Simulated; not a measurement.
# ZrCaO3, a composed functional: a self-consistent calculation at fixed positions

Program: an electronic-structure code (development build), plane waves with its own PAW datasets. The cell is a known structure type with other elements put in, then strained and with its atoms displaced. It was generated, and needn't be a real material.

## Input

Lengths are in Å, energies in eV and positions fractional. Keys for the starting density, mixing and convergence are left out.

```yaml
crystal:
  lattice:
    - [3.889532, 0.022606, 0.040225]
    - [0.022606, 3.892333, 0.006254]
    - [0.040225, 0.006254, 3.959222]
  atoms:
    - { symbol: Zr, position: [7.2e-05, 0.991621, 0.994425] }
    - { symbol: Ca, position: [0.495637, 0.494496, 0.51155] }
    - { symbol: O, position: [0.498998, 0.00144, 0.009657] }
    - { symbol: O, position: [0.99567, 0.500692, 0.00229] }
    - { symbol: O, position: [0.999147, 0.012576, 0.504131] }
kpoints:
  mp_grid: { grid: [3, 3, 3], shift: [0, 0, 0] }
magnetization:
  spin_polarized: false
scf:
  occupations: { method: fermi_dirac }
hamiltonian:
  pseudopotentials: { kind: paw }
  xc: { preset: r2scan0, exx: 0.354 }
basis:
  ecutwfc: 500
```

## Result

The hybrid ran on the mesh above. Its free energy and density were then corrected to a 5×5×5 mesh, by adding the change that an r2SCAN run showed between the two meshes.

- Free energy: -7728.2492 eV per cell, -1545.6498 eV per atom (its zero depends on the PAW datasets)
- Valence electrons: 40
- k-points at the start of the run: 14
- Spin: not polarised

Electrons near each atom are the smooth valence density's integral over a sphere (radii in Å: Zr 1.40, Ca 1.40, O 0.95). The spheres may overlap, only waves up to 11 Å⁻¹ are summed, and the values aren't ionic charges.

| Atom | Electrons |
|---|---|
| Zr 1 | 11.36 |
| Ca 2 | 8.27 |
| O 3 | 5.94 |
| O 4 | 5.94 |
| O 5 | 5.91 |

Long-wave Fourier components of the smooth valence density, as the integral over the cell of the density times exp(-iG·r), in electrons:

| h k l | d, Å | Re | Im |
|---|---|---|---|
| 0 0 1 | 3.959 | 6.14 | 0.50 |
| 0 1 0 | 3.892 | 6.05 | -0.28 |
| 1 0 0 | 3.889 | 6.06 | -0.05 |
| 1 0 1 | 2.803 | 6.25 | 0.34 |
| 0 1 1 | 2.780 | 6.19 | 0.53 |
| 0 1 -1 | 2.771 | 6.14 | 1.07 |
| 1 1 0 | 2.767 | 6.12 | 0.20 |
| 1 0 -1 | 2.746 | 6.08 | 0.07 |
| 1 -1 0 | 2.735 | 6.04 | -0.16 |
| 1 1 1 | 2.286 | -11.2 | 0.97 |
| 1 -1 1 | 2.263 | -11.1 | 0.15 |
| 1 1 -1 | 2.250 | -11.0 | -0.66 |
| 1 -1 -1 | 2.237 | -10.9 | -1.46 |
| 0 0 2 | 1.979 | 15.8 | -0.91 |

This state isn't known to be the ground state.
